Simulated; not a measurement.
# Ho2Si4Pt4, PBE: a self-consistent calculation at fixed positions

Program: an electronic-structure code (development build), plane waves with its own PAW datasets. The cell is strained, with displaced atoms. It was generated, and needn't be a real material.

## Input

Lengths are in Å, energies in eV and positions fractional. Keys for the starting density, mixing and convergence are left out.

```yaml
crystal:
  lattice:
    - [-2.020235, 6.186709, 4.794575]
    - [4.034421, -0.023976, 0.027791]
    - [1.972284, 2.032928, -4.777713]
  atoms:
    - { symbol: Ho, position: [0.999278, 0.010204, 0.994296] }
    - { symbol: Ho, position: [0.501948, 0.996426, 0.509481] }
    - { symbol: Si, position: [0.187889, 0.367053, 0.434764] }
    - { symbol: Si, position: [0.687735, 0.368512, 0.935375] }
    - { symbol: Si, position: [0.31149, 0.624173, 0.062366] }
    - { symbol: Si, position: [0.810591, 0.634934, 0.556317] }
    - { symbol: Pt, position: [0.381222, 0.248293, 0.87883] }
    - { symbol: Pt, position: [0.878699, 0.243931, 0.379532] }
    - { symbol: Pt, position: [0.124054, 0.746298, 0.625752] }
    - { symbol: Pt, position: [0.617542, 0.745577, 0.1213] }
kpoints:
  mp_grid: { grid: [3, 5, 4], shift: [0.5, 0.0, 0.0] }
magnetization:
  spin_polarized: false
scf:
  occupations: { method: fermi_dirac }
  lower_state_search: "off"
hamiltonian:
  pseudopotentials: { kind: paw }
  xc: pbe
basis:
  ecutwfc: 420
```

## Result

- Free energy: -75278.0163 eV per cell, -7527.8016 eV per atom (its zero depends on the PAW datasets)
- Energy extrapolated to zero smearing: -75277.3068 eV per cell
- Valence electrons: 130
- k-points at the start of the run: 31
- Spin: not polarised

Electrons near each atom are the smooth valence density's integral over a sphere (radii in Å: Ho 1.40, Si 1.40, Pt 1.40). The spheres may overlap, only waves up to 11 Å⁻¹ are summed, and the values aren't ionic charges.

| Atom | Electrons |
|---|---|
| Ho 1 | 19.02 |
| Ho 2 | 19.03 |
| Si 3 | 4.13 |
| Si 4 | 4.15 |
| Si 5 | 4.20 |
| Si 6 | 4.18 |
| Pt 7 | 17.47 |
| Pt 8 | 17.47 |
| Pt 9 | 17.46 |
| Pt 10 | 17.48 |

Long-wave Fourier components of the smooth valence density, as its integral over the cell times exp(-iG·r), in electrons:

| h k l | d, Å | Re | Im |
|---|---|---|---|
| 1 0 0 | 7.566 | -0.66 | 0.03 |
| 0 0 1 | 5.036 | 0.23 | 1.92 |
| 1 0 -1 | 4.795 | -23.8 | -0.09 |
| 2 0 0 | 3.783 | 29.0 | -0.28 |
| 1 0 1 | 3.772 | 23.6 | -0.59 |
| 0 1 0 | 3.737 | 26.1 | -0.69 |
| 1 -1 -1 | 3.700 | 25.1 | 1.02 |
| 1 -1 0 | 3.582 | -0.12 | 2.04 |
| 0 1 1 | 3.533 | -0.57 | 0.19 |
| 2 0 -1 | 3.482 | 0.74 | -0.82 |
| 1 1 0 | 3.159 | 0.69 | -0.92 |
| 2 -1 -1 | 3.148 | 0.50 | -0.01 |
| 2 -1 0 | 2.896 | -11.7 | 1.61 |
| 1 1 1 | 2.862 | -11.6 | -1.43 |

This state isn't known to be the ground state.
